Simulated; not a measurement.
# Sc2Te6Fe2, a composed functional: a self-consistent calculation at fixed positions

Program: an electronic-structure code (development build), plane waves with its own PAW datasets. The cell is a known structure type with other elements put in, at an estimated volume. It was generated, and needn't be a real material.

## Input

Lengths are in Å, energies in eV and positions fractional. Keys for the starting density, mixing and convergence are left out.

```yaml
crystal:
  lattice:
    - [7.576086, 0.0, 0.0]
    - [0.0, 3.707751, 0.0]
    - [-3.345578, 0.0, 9.62884]
  atoms:
    - { symbol: Sc, position: [0.3339, 0.3443, 0.30055] }
    - { symbol: Sc, position: [0.6661, 0.8443, 0.69945] }
    - { symbol: Te, position: [0.9392, 0.362, 0.1864] }
    - { symbol: Te, position: [0.0608, 0.862, 0.8136] }
    - { symbol: Te, position: [0.4835, 0.863, 0.1588] }
    - { symbol: Te, position: [0.5165, 0.363, 0.8412] }
    - { symbol: Te, position: [0.7177, 0.367, 0.497] }
    - { symbol: Te, position: [0.2823, 0.867, 0.503] }
    - { symbol: Fe, position: [0.1151, 0.863, 0.0891] }
    - { symbol: Fe, position: [0.8849, 0.363, 0.9109] }
kpoints:
  mp_grid: { grid: [2, 4, 1], shift: [0, 0, 0] }
magnetization:
  spin_polarized: false
scf:
  occupations: { method: fermi_dirac }
hamiltonian:
  pseudopotentials: { kind: paw }
  xc: { preset: r2scan0, exx: 0.102 }
basis:
  ecutwfc: 500
```

## Result

The hybrid ran on the mesh above. Its free energy and density were then corrected to a 3×5×2 mesh, by adding the change that an r2SCAN run showed between the two meshes.

- Free energy: -55220.7578 eV per cell, -5522.0758 eV per atom (its zero depends on the PAW datasets)
- Valence electrons: 150
- k-points at the start of the run: 6
- Spin: not polarised

Electrons near each atom are the smooth valence density's integral over a sphere (radii in Å: Sc 1.40, Te 1.40, Fe 1.40). The spheres may overlap, only waves up to 11 Å⁻¹ are summed, and the values aren't ionic charges.

| Atom | Electrons |
|---|---|
| Sc 1 | 9.61 |
| Sc 2 | 9.61 |
| Te 3 | 14.13 |
| Te 4 | 14.13 |
| Te 5 | 14.15 |
| Te 6 | 14.15 |
| Te 7 | 14.12 |
| Te 8 | 14.12 |
| Fe 9 | 15.55 |
| Fe 10 | 15.55 |

Long-wave Fourier components of the smooth valence density, as its integral over the cell times exp(-iG·r), in electrons:

| h k l | d, Å | Re | Im |
|---|---|---|---|
| 0 0 1 | 9.629 | 17.6 | 0.00 |
| 1 0 0 | 7.156 | 4.84 | 0.00 |
| 1 0 -1 | 6.936 | 41.0 | 0.00 |
| 1 0 1 | 5.010 | 3.99 | 0.00 |
| 0 0 2 | 4.814 | -4.24 | 0.00 |
| 1 0 -2 | 4.788 | 9.30 | 0.00 |
| 2 0 -1 | 3.784 | 26.9 | 0.00 |
| 2 0 0 | 3.578 | 12.9 | 0.00 |
| 1 0 2 | 3.498 | -0.14 | 0.00 |
| 2 0 -2 | 3.468 | -16.9 | 0.00 |
| 0 1 1 | 3.460 | -2.78 | 0.09 |
| 0 1 -1 | 3.460 | 2.78 | -0.09 |
| 1 0 -3 | 3.371 | 9.89 | 0.00 |
| 1 1 0 | 3.292 | 24.5 | -23.6 |

This state isn't known to be the ground state.
